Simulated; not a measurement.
# O6Sr2ReDy, r2SCAN: a self-consistent calculation at fixed positions

Program: an electronic-structure code (development build), plane waves with its own PAW datasets. The cell matches entry 1534230 of the Crystallography Open Database, at 0.982 times its volume per atom.

## Input

Lengths are in Å, energies in eV and positions fractional. Keys for the starting density, mixing and convergence are left out.

```yaml
crystal:
  lattice:
    - [0.0, 4.080102, 4.080102]
    - [4.080102, 0.0, 4.080102]
    - [4.080102, 4.080102, 0.0]
  atoms:
    - { symbol: O, position: [0.75, 0.25, 0.25] }
    - { symbol: O, position: [0.25, 0.75, 0.25] }
    - { symbol: O, position: [0.25, 0.75, 0.75] }
    - { symbol: O, position: [0.75, 0.25, 0.75] }
    - { symbol: O, position: [0.25, 0.25, 0.75] }
    - { symbol: O, position: [0.75, 0.75, 0.25] }
    - { symbol: Sr, position: [0.25, 0.25, 0.25] }
    - { symbol: Sr, position: [0.75, 0.75, 0.75] }
    - { symbol: Re, position: [0.0, 0.0, 0.0] }
    - { symbol: Dy, position: [0.5, 0.5, 0.5] }
kpoints:
  mp_grid: { grid: [4, 4, 4], shift: [0.0, 0.0, 0.0] }
magnetization:
  spin_polarized: false
scf:
  occupations: { method: gaussian, width: 0.1423 }
  lower_state_search: standard
hamiltonian:
  pseudopotentials: { kind: paw }
  xc: r2scan
basis:
  ecutwfc: 500
```

## Result

- Free energy: -32026.3416 eV per cell, -3202.6342 eV per atom (its zero depends on the PAW datasets)
- Energy extrapolated to zero smearing: -32026.2887 eV per cell
- Valence electrons: 91
- k-points at the start of the run: 36 (the crystal's symmetry wasn't imposed)
- Spin: not polarised

Electrons near each atom are the smooth valence density's integral over a sphere (radii in Å: O 0.95, Sr 1.40, Re 1.40, Dy 1.40). The spheres may overlap, only waves up to 11 Å⁻¹ are summed, and the values aren't ionic charges.

| Atom | Electrons |
|---|---|
| O 1 | 5.76 |
| O 2 | 5.76 |
| O 3 | 5.76 |
| O 4 | 5.76 |
| O 5 | 5.76 |
| O 6 | 5.76 |
| Sr 7 | 7.96 |
| Sr 8 | 7.96 |
| Re 9 | 13.90 |
| Dy 10 | 18.89 |

Long-wave Fourier components of the smooth valence density, as the integral over the cell of the density times exp(-iG·r), in electrons:

| h k l | d, Å | Re | Im |
|---|---|---|---|
| 0 0 1 | 4.711 | -4.80 | 0.00 |
| 0 1 0 | 4.711 | -4.82 | 0.00 |
| 1 0 0 | 4.711 | -4.80 | 0.00 |
| 1 1 1 | 4.711 | -4.80 | 0.00 |
| 0 1 1 | 4.080 | 23.6 | 0.00 |
| 1 0 1 | 4.080 | 23.6 | 0.00 |
| 1 1 0 | 4.080 | 23.6 | 0.00 |
| 0 1 -1 | 2.885 | 19.9 | 0.00 |
| 1 0 -1 | 2.885 | 19.9 | 0.00 |
| 1 1 2 | 2.885 | 19.9 | 0.00 |
| 1 2 1 | 2.885 | 19.9 | 0.00 |
| 1 -1 0 | 2.885 | 19.9 | 0.00 |
| 2 1 1 | 2.885 | 19.9 | 0.00 |
| 0 1 2 | 2.460 | -4.32 | 0.00 |

This state isn't known to be the ground state. Spin polarisation was switched off, and a magnetic state may lie much lower.
